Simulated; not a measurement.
# PbTiO3, a composed functional: a self-consistent calculation at fixed positions

Program: an electronic-structure code (development build), plane waves with its own PAW datasets. The cell matches entry 9011193 of the Crystallography Open Database, at 0.960 times its volume per atom.

## Input

Lengths are in Å, energies in eV and positions fractional. Keys for the starting density, mixing and convergence are left out.

```yaml
crystal:
  lattice:
    - [3.91635339, 0.0, 0.0]
    - [0.0, 3.91635339, 0.0]
    - [0.0, 0.0, 3.91635339]
  atoms:
    - { symbol: Pb, position: [0.0, 0.0, 0.0] }
    - { symbol: Ti, position: [0.5, 0.5, 0.5], spin: 1.0 }
    - { symbol: O, position: [0.5, 0.5, 0.0] }
    - { symbol: O, position: [0.5, 0.0, 0.5] }
    - { symbol: O, position: [0.0, 0.5, 0.5] }
kpoints:
  mp_grid: { grid: [3, 3, 3], shift: [0, 0, 0] }
magnetization:
  spin_polarized: true
scf:
  occupations: { method: fermi_dirac }
hamiltonian:
  pseudopotentials: { kind: paw }
  xc:
    exchange: pbe
    correlation: pbe
    exx: { coeff: 0.232, omega: 0.334 }
basis:
  ecutwfc: 420
```

## Result

The hybrid ran on the mesh above. Its free energy and density were then corrected to a 5×5×5 mesh, by adding the change that a PBE run showed between the two meshes.

- Free energy: -16114.4862 eV per cell, -3222.8972 eV per atom (its zero depends on the PAW datasets)
- Valence electrons: 44
- k-points at the start of the run: 4
- Spin: collinear, with every site's spin moment under 0.01 μB

Electrons near each atom are the smooth valence density's integral over a sphere (radii in Å: Pb 1.40, Ti 1.40, O 0.95). The spheres may overlap, only waves up to 11 Å⁻¹ are summed, and the values aren't ionic charges.

| Atom | Electrons |
|---|---|
| Pb 1 | 11.77 |
| Ti 2 | 11.92 |
| O 3 | 5.75 |
| O 4 | 5.75 |
| O 5 | 5.75 |

Long-wave Fourier components of the smooth valence density, as its integral over the cell times exp(-iG·r), in electrons:

| h k l | d, Å | Re | Im |
|---|---|---|---|
| 0 0 1 | 3.916 | -4.32 | 0.00 |
| 0 1 0 | 3.916 | -4.32 | 0.00 |
| 1 0 0 | 3.916 | -4.32 | 0.00 |
| 0 1 1 | 2.769 | 9.19 | 0.00 |
| 0 1 -1 | 2.769 | 9.19 | 0.00 |
| 1 0 1 | 2.769 | 9.19 | 0.00 |
| 1 0 -1 | 2.769 | 9.19 | 0.00 |
| 1 1 0 | 2.769 | 9.19 | 0.00 |
| 1 -1 0 | 2.769 | 9.19 | 0.00 |
| 1 1 1 | 2.261 | 10.5 | 0.00 |
| 1 1 -1 | 2.261 | 10.5 | 0.00 |
| 1 -1 1 | 2.261 | 10.5 | 0.00 |
| 1 -1 -1 | 2.261 | 10.5 | 0.00 |
| 0 0 2 | 1.958 | 17.6 | 0.00 |

This state isn't known to be the ground state.
